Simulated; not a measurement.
# As12Co4, r2SCAN +U: a self-consistent calculation at fixed positions

Program: an electronic-structure code (development build), plane waves with its own PAW datasets. The cell is a known structure type with other elements put in, at an estimated volume. It was generated, and needn't be a real material.

## Input

Lengths are in Å, energies in eV and positions fractional. Keys for the starting density, mixing and convergence are left out.

```yaml
crystal:
  lattice:
    - [9.931487, 0.0, 0.0]
    - [0.0, 5.181427, 0.0]
    - [0.0, 0.0, 5.733936]
  atoms:
    - { symbol: As, position: [0.4081, 0.25, 0.0966] }
    - { symbol: As, position: [0.0919, 0.25, 0.0966] }
    - { symbol: As, position: [0.9081, 0.75, 0.9034] }
    - { symbol: As, position: [0.5919, 0.75, 0.9034] }
    - { symbol: Co, position: [0.25, 0.01458, 0.2539] }
    - { symbol: Co, position: [0.25, 0.48542, 0.2539] }
    - { symbol: Co, position: [0.75, 0.98542, 0.7461] }
    - { symbol: Co, position: [0.75, 0.51458, 0.7461] }
    - { symbol: As, position: [0.25, 0.75, 0.9478] }
    - { symbol: As, position: [0.75, 0.25, 0.0522] }
    - { symbol: As, position: [0.25, 0.25, 0.5694] }
    - { symbol: As, position: [0.75, 0.75, 0.4306] }
    - { symbol: As, position: [0.5972, 0.25, 0.5932] }
    - { symbol: As, position: [0.9028, 0.25, 0.5932] }
    - { symbol: As, position: [0.0972, 0.75, 0.4068] }
    - { symbol: As, position: [0.4028, 0.75, 0.4068] }
kpoints:
  mp_grid: { grid: [2, 4, 3], shift: [0.0, 0.0, 0.0] }
magnetization:
  spin_polarized: false
scf:
  occupations: { method: methfessel_paxton, width: 0.0281 }
  lower_state_search: "off"
hamiltonian:
  pseudopotentials: { kind: paw }
  xc: r2scan
  hubbard:
    projectors: atomic
    sites: [{ species: Co, l: d, u: 6.84, j: 0.62 }]
basis:
  ecutwfc: 500
```

## Result

- Free energy: -78880.2298 eV per cell, -4930.0144 eV per atom (its zero depends on the PAW datasets)
- Energy extrapolated to zero smearing: -78880.2298 eV per cell
- Valence electrons: 248
- k-points at the start of the run: 12
- Spin: not polarised

Electrons near each atom are the smooth valence density's integral over a sphere (radii in Å: As 1.40, Co 1.39). The spheres may overlap, only waves up to 11 Å⁻¹ are summed, and the values aren't ionic charges.

| Atom | Electrons |
|---|---|
| As 1 | 14.11 |
| As 2 | 14.11 |
| As 3 | 14.11 |
| As 4 | 14.11 |
| Co 5 | 18.21 |
| Co 6 | 18.21 |
| Co 7 | 18.21 |
| Co 8 | 18.21 |
| As 9 | 14.04 |
| As 10 | 14.04 |
| As 11 | 14.10 |
| As 12 | 14.10 |
| As 13 | 14.03 |
| As 14 | 14.03 |
| As 15 | 14.03 |
| As 16 | 14.03 |

Eigenvalues of the Hubbard occupation matrices (for one spin):

- Co 5 3d: 0.79 0.79 0.92 0.92 0.92
- Co 6 3d: 0.79 0.79 0.92 0.92 0.92
- Co 7 3d: 0.79 0.79 0.92 0.92 0.92
- Co 8 3d: 0.79 0.79 0.92 0.92 0.92

Long-wave Fourier components of the smooth valence density, as the integral over the cell of the density times exp(-iG·r), in electrons:

| h k l | d, Å | Re | Im |
|---|---|---|---|
| 0 0 1 | 5.734 | -1.11 | 0.00 |
| 2 0 0 | 4.966 | -73.5 | 0.00 |
| 1 0 1 | 4.966 | -73.6 | 0.00 |
| 1 0 -1 | 4.966 | 73.6 | 0.00 |
| 1 1 0 | 4.594 | -4.11 | 0.00 |
| 1 -1 0 | 4.594 | 4.11 | 0.00 |
| 0 1 1 | 3.844 | -3.71 | 0.00 |
| 0 1 -1 | 3.844 | 3.71 | 0.00 |
| 2 0 1 | 3.754 | 2.55 | 0.00 |
| 2 0 -1 | 3.754 | 2.55 | 0.00 |
| 1 1 1 | 3.585 | 0.14 | 0.00 |
| 1 1 -1 | 3.585 | 0.14 | 0.00 |
| 1 -1 1 | 3.585 | -0.14 | 0.00 |
| 1 -1 -1 | 3.585 | -0.14 | 0.00 |

This state isn't known to be the ground state. Spin polarisation was switched off, and a magnetic state may lie much lower.
